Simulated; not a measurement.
# S4Ho2Eu2, PBEsol: a self-consistent calculation at fixed positions

Program: an electronic-structure code (development build), plane waves with its own PAW datasets. The cell is a known structure type with other elements put in, at an estimated volume. It was generated, and needn't be a real material.

## Input

Lengths are in Å, energies in eV and positions fractional. Keys for the starting density, mixing and convergence are left out.

```yaml
crystal:
  lattice:
    - [4.16591, 0.0, 0.0]
    - [-4.16591, 7.215568, 0.0]
    - [-2.082955, 1.202595, 7.103004]
  atoms:
    - { symbol: S, position: [0.26, 0.37, 0.78] }
    - { symbol: S, position: [0.26, 0.87, 0.78] }
    - { symbol: S, position: [0.74, 0.13, 0.22] }
    - { symbol: S, position: [0.74, 0.63, 0.22] }
    - { symbol: Ho, position: [0.0, 0.0, 0.0], spin: 4, spin_axis: [-0.27776, 0.16036, 0.94717] }
    - { symbol: Ho, position: [0.0, 0.5, 0.0], spin: -4, spin_axis: [-0.27776, 0.16036, 0.94717] }
    - { symbol: Eu, position: [0.5, 0.25, 0.5], spin: 7, spin_axis: [-0.27776, 0.16036, 0.94717] }
    - { symbol: Eu, position: [0.5, 0.75, 0.5], spin: -7, spin_axis: [-0.27776, 0.16036, 0.94717] }
kpoints:
  mp_grid: { grid: [5, 3, 3], shift: [0.0, 0.0, 0.5] }
magnetization:
  noncollinear: true
  spin_orbit: false
scf:
  occupations: { method: gaussian, width: 0.0157 }
hamiltonian:
  pseudopotentials: { kind: paw }
  xc: pbesol
basis:
  ecutwfc: 420
```

## Result

- Free energy: -43300.7241 eV per cell, -5412.5905 eV per atom (its zero depends on the PAW datasets)
- Energy extrapolated to zero smearing: -43300.7232 eV per cell
- Valence electrons: 100
- k-points at the start of the run: 23
- Spin: spinor wavefunctions
- Total spin moment of the cell: about (0.0, 0.0, 0.0) μB

Electrons near each atom are the smooth valence density's integral over a sphere (radii in Å: S 1.32, Ho 1.40, Eu 1.40). The spheres may overlap, only waves up to 11 Å⁻¹ are summed, and the values aren't ionic charges. The spin moments are the program's own, under a smooth weight round each atom that overlaps its neighbours', so an atom can show some of a neighbour's spin and they needn't add up to the total.

| Atom | Electrons | Spin moment (x, y, z), μB |
|---|---|---|
| S 1 | 5.31 | 0.00, 0.00, -0.01 |
| S 2 | 5.31 | 0.00, 0.00, 0.01 |
| S 3 | 5.31 | 0.00, 0.00, -0.01 |
| S 4 | 5.31 | 0.00, 0.00, 0.01 |
| Ho 5 | 18.86 | 0.91, -0.53, -3.11 |
| Ho 6 | 18.86 | -0.91, 0.53, 3.11 |
| Eu 7 | 14.76 | -1.80, 1.04, 6.13 |
| Eu 8 | 14.76 | 1.80, -1.04, -6.13 |

Long-wave Fourier components of the smooth valence density, as its integral over the cell times exp(-iG·r), in electrons:

| h k l | d, Å | Re | Im |
|---|---|---|---|
| 0 0 1 | 7.103 | 12.0 | 0.00 |
| 0 2 0 | 3.557 | 6.93 | 0.00 |
| 1 0 0 | 3.557 | 6.94 | 0.00 |
| 1 -2 -1 | 3.557 | 6.93 | 0.00 |
| 0 0 2 | 3.551 | 39.5 | 0.00 |
| 0 2 1 | 3.417 | 38.1 | 0.00 |
| 1 0 -1 | 3.417 | 38.1 | 0.00 |
| 1 -2 0 | 3.417 | 38.1 | 0.00 |
| 1 0 1 | 2.987 | 56.7 | 0.00 |
| 1 -2 -2 | 2.987 | 56.7 | 0.00 |
| 0 2 -1 | 2.987 | 56.7 | 0.00 |
| 0 2 2 | 2.754 | 4.73 | 0.00 |
| 1 -2 1 | 2.754 | 4.72 | 0.00 |
| 1 0 -2 | 2.754 | 4.74 | 0.00 |

This state isn't known to be the ground state. An open f shell has many self-consistent states, and a run often ends in a higher one.
